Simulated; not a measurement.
# Br6TeCs2, r2SCAN: a self-consistent calculation at fixed positions

Program: an electronic-structure code (development build), plane waves with its own PAW datasets. The cell is a slab in vacuum. It was generated, and needn't be a real material.

## Input

Lengths are in Å, energies in eV and positions fractional. Keys for the starting density, mixing and convergence are left out.

```yaml
crystal:
  lattice:
    - [7.713062, 0.0, 0.0]
    - [-0.288059, 10.344671, 0.0]
    - [0.0, 0.0, 19.0486741]
  atoms:
    - { symbol: Br, position: [0.862343, 0.36829, 0.4559961] }
    - { symbol: Br, position: [0.119389, 0.127819, 0.5495059] }
    - { symbol: Br, position: [0.862484, 0.879425, 0.45609734] }
    - { symbol: Br, position: [0.096778, 0.614113, 0.55377472] }
    - { symbol: Br, position: [0.61766, 0.633699, 0.5466676] }
    - { symbol: Br, position: [0.633418, 0.120884, 0.54974432] }
    - { symbol: Te, position: [0.878954, 0.127178, 0.44622528] }
    - { symbol: Cs, position: [0.382832, 0.370867, 0.46059578] }
    - { symbol: Cs, position: [0.366484, 0.874494, 0.45821818] }
kpoints:
  mp_grid: { grid: [3, 2, 1], shift: [0.5, 0.0, 0.0] }
magnetization:
  spin_polarized: false
scf:
  occupations: { method: fermi_dirac }
  lower_state_search: "off"
hamiltonian:
  pseudopotentials: { kind: paw }
  xc: r2scan
efield:
  axis: 3
  dipole_correction: true
basis:
  ecutwfc: 500
```

## Result

- Free energy: -35130.1902 eV per cell, -3903.3545 eV per atom (its zero depends on the PAW datasets)
- Energy extrapolated to zero smearing: -35130.0719 eV per cell
- Valence electrons: 76
- k-points at the start of the run: 4
- Spin: not polarised

Electrons near each atom are the smooth valence density's integral over a sphere (radii in Å: Br 1.40, Te 1.40, Cs 1.40). The spheres may overlap, only waves up to 11 Å⁻¹ are summed, and the values aren't ionic charges.

| Atom | Electrons |
|---|---|
| Br 1 | 6.10 |
| Br 2 | 6.00 |
| Br 3 | 6.08 |
| Br 4 | 5.92 |
| Br 5 | 5.95 |
| Br 6 | 6.00 |
| Te 7 | 13.93 |
| Cs 8 | 6.67 |
| Cs 9 | 6.67 |

Long-wave Fourier components of the smooth valence density, as the integral over the cell of the density times exp(-iG·r), in electrons:

| h k l | d, Å | Re | Im |
|---|---|---|---|
| 0 0 1 | 19.049 | -71.0 | -4.52 |
| 0 1 0 | 10.345 | 10.6 | -10.9 |
| 0 0 2 | 9.524 | 57.3 | 8.29 |
| 0 1 1 | 9.091 | -13.5 | 6.43 |
| 0 1 -1 | 9.091 | -6.23 | 14.0 |
| 1 0 0 | 7.710 | 9.21 | 10.2 |
| 1 0 1 | 7.147 | -5.26 | -12.1 |
| 1 0 -1 | 7.147 | -11.5 | -6.82 |
| 0 1 2 | 7.007 | 14.4 | -1.46 |
| 0 1 -2 | 7.007 | 1.30 | -14.9 |
| 0 0 3 | 6.350 | -38.6 | -10.8 |
| 1 -1 0 | 6.266 | 0.15 | 14.0 |
| 1 1 0 | 6.101 | 13.3 | -0.62 |
| 1 0 2 | 5.993 | 0.59 | 12.2 |

This state isn't known to be the ground state.
